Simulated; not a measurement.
# Li4Zn2Se8Sn2, r2SCAN: a self-consistent calculation at fixed positions

Program: an electronic-structure code (development build), plane waves with its own PAW datasets. The cell is a crystal's, with a point defect. It was generated, and needn't be a real material.

## Input

Lengths are in Å, energies in eV and positions fractional. Keys for the starting density, mixing and convergence are left out.

```yaml
crystal:
  lattice:
    - [6.51983, -0.184792, 0.018457]
    - [-0.194343, 6.844396, -0.24635]
    - [0.0159, -0.291461, 8.490438]
  atoms:
    - { symbol: Li, position: [0.402583, 0.160134, 0.375655] }
    - { symbol: Li, position: [0.877543, 0.862927, 0.848245] }
    - { symbol: Li, position: [0.390177, 0.682531, 0.103314] }
    - { symbol: Li, position: [0.858998, 0.289273, 0.628278] }
    - { symbol: Zn, position: [0.359548, 0.608903, 0.61294] }
    - { symbol: Se, position: [0.819572, 0.304943, 0.145845] }
    - { symbol: Sn, position: [0.909906, 0.842345, 0.366638] }
    - { symbol: Sn, position: [0.381153, 0.160909, 0.864669] }
    - { symbol: Se, position: [0.445522, 0.807374, 0.374829] }
    - { symbol: Se, position: [0.965145, 0.173607, 0.873964] }
    - { symbol: Se, position: [0.501192, 0.343342, 0.623336] }
    - { symbol: Se, position: [0.941752, 0.682083, 0.141038] }
    - { symbol: Se, position: [0.490511, 0.840874, 0.832081] }
    - { symbol: Se, position: [0.98981, 0.151239, 0.331691] }
    - { symbol: Zn, position: [0.975788, 0.67338, 0.612169] }
    - { symbol: Se, position: [0.510199, 0.286914, 0.09876] }
kpoints:
  mp_grid: { grid: [3, 3, 2], shift: [0.5, 0.5, 0.5] }
magnetization:
  spin_polarized: false
scf:
  occupations: { method: fermi_dirac }
  lower_state_search: "off"
hamiltonian:
  pseudopotentials: { kind: paw }
  xc: r2scan
basis:
  ecutwfc: 500
```

## Result

- Free energy: -63375.2651 eV per cell, -3960.9541 eV per atom (its zero depends on the PAW datasets)
- Energy extrapolated to zero smearing: -63375.2254 eV per cell
- Valence electrons: 192
- k-points at the start of the run: 9
- Spin: not polarised

Electrons near each atom are the smooth valence density's integral over a sphere (radii in Å: Li 1.40, Zn 1.40, Se 1.40, Sn 1.40). The spheres may overlap, only waves up to 11 Å⁻¹ are summed, and the values aren't ionic charges.

| Atom | Electrons |
|---|---|
| Li 1 | 2.76 |
| Li 2 | 3.00 |
| Li 3 | 2.57 |
| Li 4 | 2.79 |
| Zn 5 | 11.57 |
| Se 6 | 15.50 |
| Sn 7 | 12.88 |
| Sn 8 | 12.55 |
| Se 9 | 15.05 |
| Se 10 | 15.12 |
| Se 11 | 15.38 |
| Se 12 | 15.36 |
| Se 13 | 15.25 |
| Se 14 | 15.46 |
| Zn 15 | 11.18 |
| Se 16 | 15.67 |

Long-wave Fourier components of the smooth valence density, as the integral over the cell of the density times exp(-iG·r), in electrons:

| h k l | d, Å | Re | Im |
|---|---|---|---|
| 0 0 1 | 8.474 | 2.69 | -6.34 |
| 0 1 0 | 6.824 | 6.99 | -9.29 |
| 1 0 0 | 6.512 | -4.17 | 9.87 |
| 0 1 -1 | 5.507 | 4.48 | -25.7 |
| 1 0 1 | 5.168 | 21.0 | -16.0 |
| 1 0 -1 | 5.159 | -19.1 | 38.5 |
| 0 1 1 | 5.142 | 8.32 | -30.5 |
| 1 -1 0 | 4.850 | -2.28 | -4.98 |
| 1 1 0 | 4.583 | 16.4 | 1.97 |
| 1 -1 1 | 4.305 | -18.3 | -7.05 |
| 0 0 2 | 4.237 | -14.7 | -1.09 |
| 1 -1 -1 | 4.120 | -3.58 | -13.3 |
| 1 1 -1 | 4.111 | -8.06 | 0.33 |
| 1 1 1 | 3.956 | -13.5 | -14.5 |

This state isn't known to be the ground state.
